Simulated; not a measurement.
# BeF3, r2SCAN: a self-consistent calculation at fixed positions

Program: an electronic-structure code (development build), plane waves with its own PAW datasets. The system is an isolated atom, molecule or cluster in a periodic box.

## Input

Lengths are in Å, energies in eV and positions fractional. Keys for the starting density, mixing and convergence are left out.

```yaml
crystal:
  lattice:
    - [12.598823, 0.0, 0.0]
    - [0.0, 14.255365, 0.0]
    - [0.0, 0.0, 13.824671]
  atoms:
    - { symbol: Be, position: [0.461393428, 0.501426861, 0.502500313] }
    - { symbol: F, position: [0.467911547, 0.592222711, 0.579518821] }
    - { symbol: F, position: [0.488249128, 0.407777289, 0.564500552] }
    - { symbol: F, position: [0.538606572, 0.513074735, 0.420481179] }
kpoints:
  mp_grid: { grid: [1, 1, 1], shift: [0.0, 0.0, 0.0] }
magnetization:
  spin_polarized: false
scf:
  occupations: { method: fermi_dirac }
  lower_state_search: "off"
hamiltonian:
  pseudopotentials: { kind: paw }
  xc: r2scan
total_charge: 1
basis:
  ecutwfc: 500
```

## Result

- Free energy: -2507.9034 eV per cell, -626.9758 eV per atom (its zero depends on the PAW datasets)
- Energy extrapolated to zero smearing: -2507.7165 eV per cell
- Valence electrons: 22
- k-points at the start of the run: 1
- Spin: not polarised

Electrons near each atom are the smooth valence density's integral over a sphere (radii in Å: Be 1.31, F 0.96). The spheres may overlap, only waves up to 11 Å⁻¹ are summed, and the values aren't ionic charges.

| Atom | Electrons |
|---|---|
| Be 1 | 3.77 |
| F 2 | 6.39 |
| F 3 | 6.42 |
| F 4 | 6.49 |

Long-wave Fourier components of the smooth valence density, as its integral over the cell times exp(-iG·r), in electrons:

| h k l | d, Å | Re | Im |
|---|---|---|---|
| 0 1 0 | 14.255 | -19.4 | 0.57 |
| 0 0 1 | 13.825 | -19.4 | 2.73 |
| 1 0 0 | 12.599 | -21.2 | -0.40 |
| 0 1 1 | 9.924 | 17.1 | -2.09 |
| 0 1 -1 | 9.924 | 17.2 | 1.40 |
| 1 1 0 | 9.440 | 19.1 | -0.39 |
| 1 -1 0 | 9.440 | 18.4 | 0.57 |
| 1 0 1 | 9.312 | 20.4 | -2.32 |
| 1 0 -1 | 9.312 | 17.1 | 3.08 |
| 1 1 1 | 7.796 | -18.3 | 2.21 |
| 1 1 -1 | 7.796 | -15.4 | -1.89 |
| 1 -1 1 | 7.796 | -17.8 | 1.06 |
| 1 -1 -1 | 7.796 | -14.8 | -1.81 |
| 0 2 0 | 7.128 | 12.8 | -1.10 |

This state isn't known to be the ground state.
